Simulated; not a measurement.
# EuCl2Zn2, a composed functional: a self-consistent calculation at fixed positions

Program: an electronic-structure code (development build), plane waves with its own PAW datasets. The cell is a known structure type with other elements put in, at an estimated volume. It was generated, and needn't be a real material.

## Input

Lengths are in Å, energies in eV and positions fractional. Keys for the starting density, mixing and convergence are left out.

```yaml
crystal:
  lattice:
    - [4.64996129, 0.0, 0.0]
    - [-2.32498064, 4.02698747, 0.0]
    - [0.0, 0.0, 7.63673027]
  atoms:
    - { symbol: Eu, position: [0.0, 0.0, 0.0] }
    - { symbol: Cl, position: [0.6667, 0.3333, 0.24992] }
    - { symbol: Cl, position: [0.3333, 0.6667, 0.75008] }
    - { symbol: Zn, position: [0.6667, 0.3333, 0.6276] }
    - { symbol: Zn, position: [0.3333, 0.6667, 0.3724] }
kpoints:
  mp_grid: { grid: [5, 5, 3], shift: [0.0, 0.0, 0.0] }
magnetization:
  spin_polarized: false
scf:
  occupations: { method: fermi_dirac }
  lower_state_search: "off"
hamiltonian:
  pseudopotentials: { kind: paw }
  xc: { exchange: rpbe, correlation: pbe }
basis:
  ecutwfc: 420
```

## Result

- Free energy: -17588.1116 eV per cell, -3517.6223 eV per atom (its zero depends on the PAW datasets)
- Energy extrapolated to zero smearing: -17587.6639 eV per cell
- Valence electrons: 55
- k-points at the start of the run: 24
- Spin: not polarised

Electrons near each atom are the smooth valence density's integral over a sphere (radii in Å: Eu 1.40, Cl 1.28, Zn 1.40). The spheres may overlap, only waves up to 11 Å⁻¹ are summed, and the values aren't ionic charges.

| Atom | Electrons |
|---|---|
| Eu 1 | 14.65 |
| Cl 2 | 6.19 |
| Cl 3 | 6.19 |
| Zn 4 | 10.93 |
| Zn 5 | 10.93 |

Long-wave Fourier components of the smooth valence density, as its integral over the cell times exp(-iG·r), in electrons:

| h k l | d, Å | Re | Im |
|---|---|---|---|
| 0 0 1 | 7.637 | -0.55 | 0.00 |
| 0 1 0 | 4.027 | -2.62 | 0.00 |
| 1 0 0 | 4.027 | -2.62 | 0.00 |
| 1 -1 0 | 4.027 | -2.64 | 0.00 |
| 0 0 2 | 3.818 | 1.58 | 0.00 |
| 0 1 1 | 3.562 | 21.4 | 0.00 |
| 0 1 -1 | 3.562 | 13.4 | 0.00 |
| 1 0 1 | 3.562 | 13.4 | 0.00 |
| 1 0 -1 | 3.562 | 21.4 | 0.00 |
| 1 -1 1 | 3.562 | 21.4 | 0.00 |
| 1 -1 -1 | 3.562 | 13.4 | 0.00 |
| 0 1 2 | 2.771 | -1.52 | 0.00 |
| 0 1 -2 | 2.771 | 26.6 | 0.00 |
| 1 0 2 | 2.771 | 26.6 | 0.00 |

This state isn't known to be the ground state.
